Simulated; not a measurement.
# Ca2O10RbTa3, PBE: a self-consistent calculation at fixed positions

Program: an electronic-structure code (development build), plane waves with its own PAW datasets. The cell matches entry 1522042 of the Crystallography Open Database, at 1.027 times its volume per atom.

## Input

Lengths are in Å, energies in eV and positions fractional. Keys for the starting density, mixing and convergence are left out.

```yaml
crystal:
  lattice:
    - [3.891966, 0.0, 0.0]
    - [0.0, 3.891966, 0.0]
    - [0.0, 0.0, 15.179202]
  atoms:
    - { symbol: Ca, position: [0.5, 0.5, 0.146] }
    - { symbol: Ca, position: [0.5, 0.5, 0.854] }
    - { symbol: O, position: [0.0, 0.0, 0.404] }
    - { symbol: O, position: [0.0, 0.0, 0.596] }
    - { symbol: O, position: [0.0, 0.5, 0.264] }
    - { symbol: O, position: [0.5, 0.0, 0.264] }
    - { symbol: O, position: [0.0, 0.5, 0.736] }
    - { symbol: O, position: [0.5, 0.0, 0.736] }
    - { symbol: O, position: [0.0, 0.5, 0.0] }
    - { symbol: O, position: [0.5, 0.0, 0.0] }
    - { symbol: O, position: [0.0, 0.0, 0.122] }
    - { symbol: O, position: [0.0, 0.0, 0.878] }
    - { symbol: Rb, position: [0.5, 0.5, 0.5] }
    - { symbol: Ta, position: [0.0, 0.0, 0.0] }
    - { symbol: Ta, position: [0.0, 0.0, 0.2835] }
    - { symbol: Ta, position: [0.0, 0.0, 0.7165] }
kpoints:
  mp_grid: { grid: [5, 5, 2], shift: [0.0, 0.0, 0.5] }
magnetization:
  spin_polarized: false
scf:
  occupations: { method: fermi_dirac }
  lower_state_search: "off"
hamiltonian:
  pseudopotentials: { kind: paw }
  xc: pbe
basis:
  ecutwfc: 420
```

## Result

- Free energy: -42392.4650 eV per cell, -2649.5291 eV per atom (its zero depends on the PAW datasets)
- Energy extrapolated to zero smearing: -42392.4650 eV per cell
- Valence electrons: 128
- k-points at the start of the run: 6
- Spin: not polarised

Electrons near each atom are the smooth valence density's integral over a sphere (radii in Å: Ca 1.40, O 0.95, Rb 1.40, Ta 1.40). The spheres may overlap, only waves up to 11 Å⁻¹ are summed, and the values aren't ionic charges.

| Atom | Electrons |
|---|---|
| Ca 1 | 8.32 |
| Ca 2 | 8.32 |
| O 3 | 5.67 |
| O 4 | 5.67 |
| O 5 | 5.81 |
| O 6 | 5.81 |
| O 7 | 5.81 |
| O 8 | 5.81 |
| O 9 | 5.85 |
| O 10 | 5.85 |
| O 11 | 5.79 |
| O 12 | 5.79 |
| Rb 13 | 7.44 |
| Ta 14 | 12.64 |
| Ta 15 | 12.08 |
| Ta 16 | 12.08 |

Long-wave Fourier components of the smooth valence density, as its integral over the cell times exp(-iG·r), in electrons:

| h k l | d, Å | Re | Im |
|---|---|---|---|
| 0 0 1 | 15.179 | 18.9 | 0.00 |
| 0 0 2 | 7.590 | -12.8 | 0.00 |
| 0 0 3 | 5.060 | 12.4 | 0.00 |
| 0 1 0 | 3.892 | 26.4 | 0.00 |
| 1 0 0 | 3.892 | 26.4 | 0.00 |
| 0 0 4 | 3.795 | 24.1 | 0.00 |
| 0 1 1 | 3.770 | 0.96 | 0.00 |
| 0 1 -1 | 3.770 | 0.96 | 0.00 |
| 1 0 1 | 3.770 | 0.96 | 0.00 |
| 1 0 -1 | 3.770 | 0.96 | 0.00 |
| 0 1 2 | 3.463 | -3.85 | 0.00 |
| 0 1 -2 | 3.463 | -3.85 | 0.00 |
| 1 0 2 | 3.463 | -3.85 | 0.00 |
| 1 0 -2 | 3.463 | -3.85 | 0.00 |

This state isn't known to be the ground state.
